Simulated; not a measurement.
# Rb2Na2S2, r2SCAN: a self-consistent calculation at fixed positions

Program: an electronic-structure code (development build), plane waves with its own PAW datasets. The cell is strained, with displaced atoms. It was generated, and needn't be a real material.

## Input

Lengths are in Å, energies in eV and positions fractional. Keys for the starting density, mixing and convergence are left out.

```yaml
crystal:
  lattice:
    - [4.678396, 0.076197, 0.061812]
    - [0.076197, 4.742356, -0.016744]
    - [0.099497, -0.026953, 7.800616]
  atoms:
    - { symbol: Rb, position: [0.978724, 0.524731, 0.633247] }
    - { symbol: Rb, position: [0.499029, 0.037995, 0.368106] }
    - { symbol: Na, position: [0.000563, 0.029386, 0.00228] }
    - { symbol: Na, position: [0.459153, 0.502364, 0.991233] }
    - { symbol: S, position: [0.021076, 0.510478, 0.194164] }
    - { symbol: S, position: [0.527546, 0.033781, 0.805441] }
kpoints:
  mp_grid: { grid: [4, 4, 3], shift: [0.0, 0.0, 0.0] }
magnetization:
  spin_polarized: false
scf:
  occupations: { method: fermi_dirac, width: 0.0451 }
  lower_state_search: "off"
hamiltonian:
  pseudopotentials: { kind: paw }
  xc: r2scan
basis:
  ecutwfc: 500
```

## Result

- Free energy: -11352.2553 eV per cell, -1892.0425 eV per atom (its zero depends on the PAW datasets)
- Energy extrapolated to zero smearing: -11352.2553 eV per cell
- Valence electrons: 48
- k-points at the start of the run: 26
- Spin: not polarised

Electrons near each atom are the smooth valence density's integral over a sphere (radii in Å: Rb 1.40, Na 1.40, S 1.32). The spheres may overlap, only waves up to 11 Å⁻¹ are summed, and the values aren't ionic charges.

| Atom | Electrons |
|---|---|
| Rb 1 | 7.46 |
| Rb 2 | 7.46 |
| Na 3 | 8.34 |
| Na 4 | 8.38 |
| S 5 | 5.29 |
| S 6 | 5.29 |

Long-wave Fourier components of the smooth valence density, as the integral over the cell of the density times exp(-iG·r), in electrons:

| h k l | d, Å | Re | Im |
|---|---|---|---|
| 0 0 1 | 7.798 | 10.3 | 0.38 |
| 0 1 0 | 4.740 | -0.33 | -2.50 |
| 1 0 0 | 4.675 | 0.22 | -0.99 |
| 0 1 -1 | 4.064 | 0.45 | -0.12 |
| 1 0 1 | 4.057 | -1.33 | -2.17 |
| 0 1 1 | 4.037 | -0.70 | -2.16 |
| 1 0 -1 | 3.965 | 1.97 | -2.49 |
| 0 0 2 | 3.899 | 7.37 | 0.58 |
| 1 1 0 | 3.384 | -2.14 | 3.47 |
| 1 -1 0 | 3.276 | -1.75 | 0.74 |
| 1 1 1 | 3.120 | 17.3 | 0.45 |
| 1 1 -1 | 3.089 | 17.1 | -0.14 |
| 1 -1 1 | 3.046 | 17.1 | 4.81 |
| 1 0 2 | 3.034 | 0.41 | -14.6 |

This state isn't known to be the ground state.
